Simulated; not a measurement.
# Pd4Ge4, PBE: a self-consistent calculation at fixed positions

Program: an electronic-structure code (development build), plane waves with its own PAW datasets. The cell is strained, with displaced atoms. It was generated, and needn't be a real material.

## Input

Lengths are in Å, energies in eV and positions fractional. Keys for the starting density, mixing and convergence are left out.

```yaml
crystal:
  lattice:
    - [6.146086, -7.0e-05, 0.000528]
    - [-6.4e-05, 5.677898, -0.000262]
    - [0.000293, -0.000158, 3.41813]
  atoms:
    - { symbol: Pd, position: [0.164149, 0.004228, 0.222274], spin: 1, spin_axis: [0.69586, -0.3038, 0.65076] }
    - { symbol: Pd, position: [0.818466, 0.002069, 0.762273], spin: 1, spin_axis: [0.34205, -0.85338, -0.39337] }
    - { symbol: Pd, position: [0.682602, 0.503407, 0.726095], spin: 1, spin_axis: [0.14776, 0.35182, -0.92433] }
    - { symbol: Pd, position: [0.325376, 0.488728, 0.253478], spin: 1, spin_axis: [-0.24683, 0.95684, -0.15343] }
    - { symbol: Ge, position: [0.573227, 0.208843, 0.246933] }
    - { symbol: Ge, position: [0.420936, 0.807573, 0.701955] }
    - { symbol: Ge, position: [0.071525, 0.312923, 0.766315] }
    - { symbol: Ge, position: [0.910901, 0.706759, 0.283493] }
kpoints:
  mp_grid: { grid: [3, 3, 5], shift: [0.0, 0.0, 0.5] }
magnetization:
  noncollinear: true
  spin_orbit: false
scf:
  occupations: { method: fermi_dirac, width: 0.0231 }
hamiltonian:
  pseudopotentials: { kind: paw }
  xc: pbe
basis:
  ecutwfc: 420
```

## Result

- Free energy: -45073.1041 eV per cell, -5634.1380 eV per atom (its zero depends on the PAW datasets)
- Energy extrapolated to zero smearing: -45073.1002 eV per cell
- Valence electrons: 128
- k-points at the start of the run: 45
- Spin: spinor wavefunctions, with every site's spin moment under 0.01 μB

Electrons near each atom are the smooth valence density's integral over a sphere (radii in Å: Pd 1.40, Ge 1.40). The spheres may overlap, only waves up to 11 Å⁻¹ are summed, and the values aren't ionic charges.

| Atom | Electrons |
|---|---|
| Pd 1 | 17.70 |
| Pd 2 | 17.75 |
| Pd 3 | 17.78 |
| Pd 4 | 17.76 |
| Ge 5 | 13.43 |
| Ge 6 | 13.19 |
| Ge 7 | 13.31 |
| Ge 8 | 13.38 |

Long-wave Fourier components of the smooth valence density, as its integral over the cell times exp(-iG·r), in electrons:

| h k l | d, Å | Re | Im |
|---|---|---|---|
| 1 0 0 | 6.146 | 0.69 | 1.97 |
| 0 1 0 | 5.678 | -0.49 | -1.30 |
| 1 -1 0 | 4.171 | 14.8 | -0.35 |
| 1 1 0 | 4.170 | 11.2 | 0.44 |
| 0 0 1 | 3.418 | -2.98 | -0.28 |
| 2 0 0 | 3.073 | -6.50 | 0.85 |
| 1 0 1 | 2.987 | -19.5 | -1.60 |
| 1 0 -1 | 2.987 | 27.0 | -3.07 |
| 0 1 -1 | 2.929 | 5.26 | -5.59 |
| 0 1 1 | 2.928 | 2.84 | -5.84 |
| 0 2 0 | 2.839 | 14.7 | 3.63 |
| 2 -1 0 | 2.703 | 29.0 | 0.98 |
| 2 1 0 | 2.703 | -26.6 | -2.16 |
| 1 -1 1 | 2.644 | -27.6 | -3.57 |

This state isn't known to be the ground state.
